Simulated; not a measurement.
# Sr2Ni2O3, PBE: a self-consistent calculation at fixed positions

Program: an electronic-structure code (development build), plane waves with its own PAW datasets. The cell is a crystal's, with a point defect. It was generated, and needn't be a real material.

## Input

Lengths are in Å, energies in eV and positions fractional. Keys for the starting density, mixing and convergence are left out.

```yaml
crystal:
  lattice:
    - [3.566831, 0.008296, 0.007723]
    - [1.764462, -8.187924, -0.018267]
    - [-0.008443, -0.010589, -3.92877]
  atoms:
    - { symbol: Sr, position: [0.317674, 0.344168, 0.749637] }
    - { symbol: Sr, position: [0.644698, 0.65788, 0.26418] }
    - { symbol: Ni, position: [0.091441, 0.877817, 0.732944] }
    - { symbol: Ni, position: [0.899098, 0.097434, 0.203257] }
    - { symbol: O, position: [0.963855, 0.10212, 0.752044] }
    - { symbol: O, position: [0.091748, 0.894599, 0.212702] }
    - { symbol: O, position: [0.797831, 0.343533, 0.276617] }
kpoints:
  mp_grid: { grid: [5, 3, 5], shift: [0.0, 0.0, 0.5] }
magnetization:
  spin_polarized: true
scf:
  occupations: { method: fermi_dirac }
hamiltonian:
  pseudopotentials: { kind: paw }
  xc: pbe
basis:
  ecutwfc: 420
```

## Result

- Free energy: -20471.0630 eV per cell, -2924.4376 eV per atom (its zero depends on the PAW datasets)
- Energy extrapolated to zero smearing: -20470.9955 eV per cell
- Valence electrons: 74
- k-points at the start of the run: 38
- Spin: collinear
- Total spin moment of the cell: about 0.4 μB

Electrons near each atom are the smooth valence density's integral over a sphere (radii in Å: Sr 1.40, Ni 1.38, O 0.95). The spheres may overlap, only waves up to 11 Å⁻¹ are summed, and the values aren't ionic charges. The spin moments are the program's own, from other spheres that don't overlap.

| Atom | Electrons | Spin moment, μB |
|---|---|---|
| Sr 1 | 8.08 | 0.00 |
| Sr 2 | 8.12 | -0.01 |
| Ni 3 | 18.02 | 0.43 |
| Ni 4 | 18.61 | -0.03 |
| O 5 | 5.71 | 0.04 |
| O 6 | 5.76 | 0.03 |
| O 7 | 5.60 | 0.00 |

Long-wave Fourier components of the smooth valence density, as its integral over the cell times exp(-iG·r), in electrons:

| h k l | d, Å | Re | Im |
|---|---|---|---|
| 0 1 0 | 8.192 | 22.9 | -2.62 |
| 0 2 0 | 4.096 | 1.30 | 5.89 |
| 0 0 1 | 3.929 | 2.57 | -4.19 |
| 0 1 1 | 3.550 | -3.15 | -0.71 |
| 0 1 -1 | 3.535 | 11.2 | -4.40 |
| 1 0 0 | 3.489 | 28.2 | 3.14 |
| 1 1 0 | 3.482 | 36.2 | -2.80 |
| 1 -1 0 | 2.993 | 16.4 | -1.35 |
| 1 2 0 | 2.980 | 28.7 | 3.30 |
| 0 2 1 | 2.843 | -18.7 | -6.48 |
| 0 2 -1 | 2.828 | 22.6 | -2.40 |
| 0 3 0 | 2.731 | -2.86 | -4.17 |
| 1 0 -1 | 2.615 | -18.8 | 0.38 |
| 1 1 -1 | 2.610 | 13.3 | 3.95 |

This state isn't known to be the ground state.
